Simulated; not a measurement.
# Ti2Ge2Nd2, PBE: a self-consistent calculation at fixed positions

Program: an electronic-structure code (development build), plane waves with its own PAW datasets. The cell matches entry 1526896 of the Crystallography Open Database, at 0.973 times its volume per atom.

## Input

Lengths are in Å, energies in eV and positions fractional. Keys for the starting density, mixing and convergence are left out.

```yaml
crystal:
  lattice:
    - [4.07248209, 0.0, 0.0]
    - [0.0, 4.07248209, 0.0]
    - [0.0, 0.0, 7.7644695]
  atoms:
    - { symbol: Ti, position: [0.75, 0.25, 0.0] }
    - { symbol: Ti, position: [0.25, 0.75, 0.0] }
    - { symbol: Ge, position: [0.25, 0.25, 0.225] }
    - { symbol: Ge, position: [0.75, 0.75, 0.775] }
    - { symbol: Nd, position: [0.25, 0.25, 0.652] }
    - { symbol: Nd, position: [0.75, 0.75, 0.348] }
kpoints:
  mp_grid: { grid: [5, 5, 3], shift: [0.0, 0.0, 0.0] }
magnetization:
  spin_polarized: true
scf:
  occupations: { method: cold, width: 0.0619 }
hamiltonian:
  pseudopotentials: { kind: paw }
  xc: pbe
basis:
  ecutwfc: 420
```

## Result

- Free energy: -28254.7263 eV per cell, -4709.1210 eV per atom (its zero depends on the PAW datasets)
- Energy extrapolated to zero smearing: -28254.7280 eV per cell
- Valence electrons: 80
- k-points at the start of the run: 38 (the crystal's symmetry wasn't imposed)
- Spin: collinear
- Total spin moment of the cell: about 6.4 μB

Electrons near each atom are the smooth valence density's integral over a sphere (radii in Å: Ti 1.40, Ge 1.40, Nd 1.40). The spheres may overlap, only waves up to 11 Å⁻¹ are summed, and the values aren't ionic charges. The spin moments are the program's own, from other spheres that don't overlap.

| Atom | Electrons | Spin moment, μB |
|---|---|---|
| Ti 1 | 10.94 | -0.41 |
| Ti 2 | 10.94 | -0.41 |
| Ge 3 | 13.19 | -0.03 |
| Ge 4 | 13.19 | -0.03 |
| Nd 5 | 11.61 | 3.32 |
| Nd 6 | 11.61 | 3.32 |

Long-wave Fourier components of the smooth valence density, as its integral over the cell times exp(-iG·r), in electrons:

| h k l | d, Å | Re | Im |
|---|---|---|---|
| 0 0 1 | 7.764 | 12.0 | 0.00 |
| 0 0 2 | 3.882 | -9.51 | 0.00 |
| 0 1 1 | 3.607 | -8.02 | 0.00 |
| 0 1 -1 | 3.607 | 8.01 | 0.00 |
| 1 0 1 | 3.607 | -8.02 | 0.00 |
| 1 0 -1 | 3.607 | 8.01 | 0.00 |
| 1 1 0 | 2.880 | -17.4 | 0.00 |
| 1 -1 0 | 2.880 | 17.4 | 0.00 |
| 0 1 2 | 2.810 | -17.0 | 0.00 |
| 0 1 -2 | 2.810 | 17.0 | 0.00 |
| 1 0 2 | 2.810 | -17.0 | 0.00 |
| 1 0 -2 | 2.810 | 17.0 | 0.00 |
| 1 1 1 | 2.700 | 17.0 | 0.00 |
| 1 1 -1 | 2.700 | 17.0 | 0.00 |

This state isn't known to be the ground state. An open f shell has many self-consistent states, and a run often ends in a higher one.
